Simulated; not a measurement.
# Rb2I6Cr2, PBE: a self-consistent calculation at fixed positions

Program: an electronic-structure code (development build), plane waves with its own PAW datasets. The cell is a known structure type with other elements put in, at an estimated volume. It was generated, and needn't be a real material.

## Input

Lengths are in Å, energies in eV and positions fractional. Keys for the starting density, mixing and convergence are left out.

```yaml
crystal:
  lattice:
    - [4.015385, 6.954851, 0.0]
    - [-4.015385, 6.954851, 0.0]
    - [0.0, 0.0, 6.696263]
  atoms:
    - { symbol: Rb, position: [0.3333, 0.3334, 0.25] }
    - { symbol: Rb, position: [0.6666, 0.6667, 0.75] }
    - { symbol: I, position: [0.169, 0.662, 0.75] }
    - { symbol: I, position: [0.338, 0.831, 0.25] }
    - { symbol: I, position: [0.169, 0.169, 0.75] }
    - { symbol: I, position: [0.831, 0.338, 0.25] }
    - { symbol: I, position: [0.662, 0.169, 0.75] }
    - { symbol: I, position: [0.831, 0.831, 0.25] }
    - { symbol: Cr, position: [0.0, 0.0, 0.0] }
    - { symbol: Cr, position: [0.0, 0.0, 0.5] }
kpoints:
  mp_grid: { grid: [3, 3, 3], shift: [0.0, 0.0, 0.0] }
magnetization:
  spin_polarized: false
scf:
  occupations: { method: fermi_dirac }
  lower_state_search: "off"
hamiltonian:
  pseudopotentials: { kind: paw }
  xc: pbe
basis:
  ecutwfc: 420
```

## Result

- Free energy: -58371.8087 eV per cell, -5837.1809 eV per atom (its zero depends on the PAW datasets)
- Energy extrapolated to zero smearing: -58371.5398 eV per cell
- Valence electrons: 148
- k-points at the start of the run: 8
- Spin: not polarised

Electrons near each atom are the smooth valence density's integral over a sphere (radii in Å: Rb 1.40, I 1.40, Cr 1.40). The spheres may overlap, only waves up to 11 Å⁻¹ are summed, and the values aren't ionic charges.

| Atom | Electrons |
|---|---|
| Rb 1 | 7.44 |
| Rb 2 | 7.44 |
| I 3 | 15.11 |
| I 4 | 15.11 |
| I 5 | 15.11 |
| I 6 | 15.11 |
| I 7 | 15.11 |
| I 8 | 15.11 |
| Cr 9 | 12.91 |
| Cr 10 | 12.91 |

Long-wave Fourier components of the smooth valence density, as its integral over the cell times exp(-iG·r), in electrons:

| h k l | d, Å | Re | Im |
|---|---|---|---|
| 1 1 0 | 6.955 | 31.8 | 0.00 |
| 0 1 0 | 6.955 | 31.8 | 0.00 |
| 1 0 0 | 6.955 | 31.8 | 0.00 |
| 1 1 1 | 4.824 | -13.5 | 0.00 |
| 1 1 -1 | 4.824 | 13.5 | 0.00 |
| 0 1 1 | 4.824 | 13.5 | 0.00 |
| 0 1 -1 | 4.824 | -13.5 | 0.00 |
| 1 0 1 | 4.824 | 13.5 | 0.00 |
| 1 0 -1 | 4.824 | -13.5 | 0.00 |
| 1 2 0 | 4.015 | 7.85 | 0.00 |
| 2 1 0 | 4.015 | 7.85 | 0.00 |
| 1 -1 0 | 4.015 | 7.85 | 0.01 |
| 2 2 0 | 3.477 | -18.5 | 0.00 |
| 0 2 0 | 3.477 | -18.5 | 0.00 |

This state isn't known to be the ground state.
